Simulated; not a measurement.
# Cu2Yb2Ge2, a composed functional: a self-consistent calculation at fixed positions

Program: an electronic-structure code (development build), plane waves with its own PAW datasets. The cell is strained, with displaced atoms. It was generated, and needn't be a real material.

## Input

Lengths are in Å, energies in eV and positions fractional. Keys for the starting density, mixing and convergence are left out.

```yaml
crystal:
  lattice:
    - [2.188033, 3.492742, 0.026557]
    - [-2.089866, 3.436065, 0.016093]
    - [0.01748, 0.041135, 7.135226]
  atoms:
    - { symbol: Cu, position: [0.307619, 0.303109, 0.714434] }
    - { symbol: Cu, position: [0.662781, 0.622203, 0.173505] }
    - { symbol: Yb, position: [0.002934, 0.020817, 0.987998] }
    - { symbol: Yb, position: [0.991756, 0.010087, 0.480368] }
    - { symbol: Ge, position: [0.34247, 0.326297, 0.280469] }
    - { symbol: Ge, position: [0.616931, 0.650997, 0.764617] }
kpoints:
  mp_grid: { grid: [5, 5, 3], shift: [0.5, 0.0, 0.0] }
magnetization:
  spin_polarized: false
scf:
  occupations: { method: fermi_dirac }
  lower_state_search: standard
hamiltonian:
  pseudopotentials: { kind: paw }
  xc: { exchange: r2scan, correlation: pbesol }
basis:
  ecutwfc: 500
```

## Result

- Free energy: -49525.9149 eV per cell, -8254.3192 eV per atom (its zero depends on the PAW datasets)
- Energy extrapolated to zero smearing: -49525.7651 eV per cell
- Valence electrons: 114
- k-points at the start of the run: 38
- Spin: not polarised

Electrons near each atom are the smooth valence density's integral over a sphere (radii in Å: Cu 1.40, Yb 1.40, Ge 1.40). The spheres may overlap, only waves up to 11 Å⁻¹ are summed, and the values aren't ionic charges.

| Atom | Electrons |
|---|---|
| Cu 1 | 18.84 |
| Cu 2 | 18.82 |
| Yb 3 | 22.16 |
| Yb 4 | 22.14 |
| Ge 5 | 13.33 |
| Ge 6 | 13.32 |

Long-wave Fourier components of the smooth valence density, as the integral over the cell of the density times exp(-iG·r), in electrons:

| h k l | d, Å | Re | Im |
|---|---|---|---|
| 0 0 1 | 7.135 | 3.17 | 0.71 |
| 1 0 0 | 3.684 | 8.67 | -2.50 |
| 0 1 0 | 3.595 | 8.32 | -8.29 |
| 0 0 2 | 3.567 | -8.20 | -6.52 |
| 1 1 0 | 3.463 | 13.7 | -9.37 |
| 1 0 1 | 3.287 | 8.22 | 9.14 |
| 1 0 -1 | 3.260 | -12.2 | 11.3 |
| 0 1 1 | 3.213 | 2.50 | 12.1 |
| 0 1 -1 | 3.208 | -9.73 | 6.65 |
| 1 1 1 | 3.130 | -1.77 | -19.2 |
| 1 1 -1 | 3.101 | 5.36 | -8.28 |
| 1 0 2 | 2.576 | 53.9 | 16.9 |
| 1 0 -2 | 2.550 | 42.5 | -4.32 |
| 0 1 2 | 2.535 | 51.0 | 16.6 |

This state isn't known to be the ground state.
